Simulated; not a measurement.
# KH2, r2SCAN: a self-consistent calculation at fixed positions

Program: an electronic-structure code (development build), plane waves with its own PAW datasets. The cell is a known structure type with other elements put in, at an estimated volume. It was generated, and needn't be a real material.

## Input

Lengths are in Å, energies in eV and positions fractional. Keys for the starting density, mixing and convergence are left out.

```yaml
crystal:
  lattice:
    - [0.0, 2.729512, 2.729512]
    - [2.729512, 0.0, 2.729512]
    - [2.729512, 2.729512, 0.0]
  atoms:
    - { symbol: K, position: [0.0, 0.0, 0.0] }
    - { symbol: H, position: [0.25, 0.25, 0.25] }
    - { symbol: H, position: [0.75, 0.75, 0.75] }
kpoints:
  mp_grid: { grid: [6, 6, 6], shift: [0.0, 0.0, 0.0] }
magnetization:
  spin_polarized: false
scf:
  occupations: { method: fermi_dirac, width: 0.0651 }
  lower_state_search: "off"
hamiltonian:
  pseudopotentials: { kind: paw }
  xc: r2scan
basis:
  ecutwfc: 500
```

## Result

- Free energy: -1571.7725 eV per cell, -523.9242 eV per atom (its zero depends on the PAW datasets)
- Energy extrapolated to zero smearing: -1571.7518 eV per cell
- Valence electrons: 11
- k-points at the start of the run: 16
- Spin: not polarised

Electrons near each atom are the smooth valence density's integral over a sphere (radii in Å: K 1.40, H 0.66). The spheres may overlap, only waves up to 11 Å⁻¹ are summed, and the values aren't ionic charges.

| Atom | Electrons |
|---|---|
| K 1 | 7.98 |
| H 2 | 0.58 |
| H 3 | 0.58 |

Long-wave Fourier components of the smooth valence density, as its integral over the cell times exp(-iG·r), in electrons:

| h k l | d, Å | Re | Im |
|---|---|---|---|
| 0 0 1 | 3.152 | 5.32 | 0.00 |
| 0 1 0 | 3.152 | 5.32 | 0.00 |
| 1 0 0 | 3.152 | 5.32 | 0.00 |
| 1 1 1 | 3.152 | 5.32 | 0.00 |
| 0 1 1 | 2.729 | 3.27 | 0.00 |
| 1 0 1 | 2.729 | 3.27 | 0.00 |
| 1 1 0 | 2.729 | 3.27 | 0.00 |
| 0 1 -1 | 1.930 | 3.55 | 0.00 |
| 1 0 -1 | 1.930 | 3.55 | 0.00 |
| 1 1 2 | 1.930 | 3.55 | 0.00 |
| 1 -1 0 | 1.930 | 3.55 | 0.00 |
| 1 2 1 | 1.930 | 3.55 | 0.00 |
| 2 1 1 | 1.930 | 3.55 | 0.00 |
| 0 1 2 | 1.646 | 1.86 | 0.00 |

This state isn't known to be the ground state.
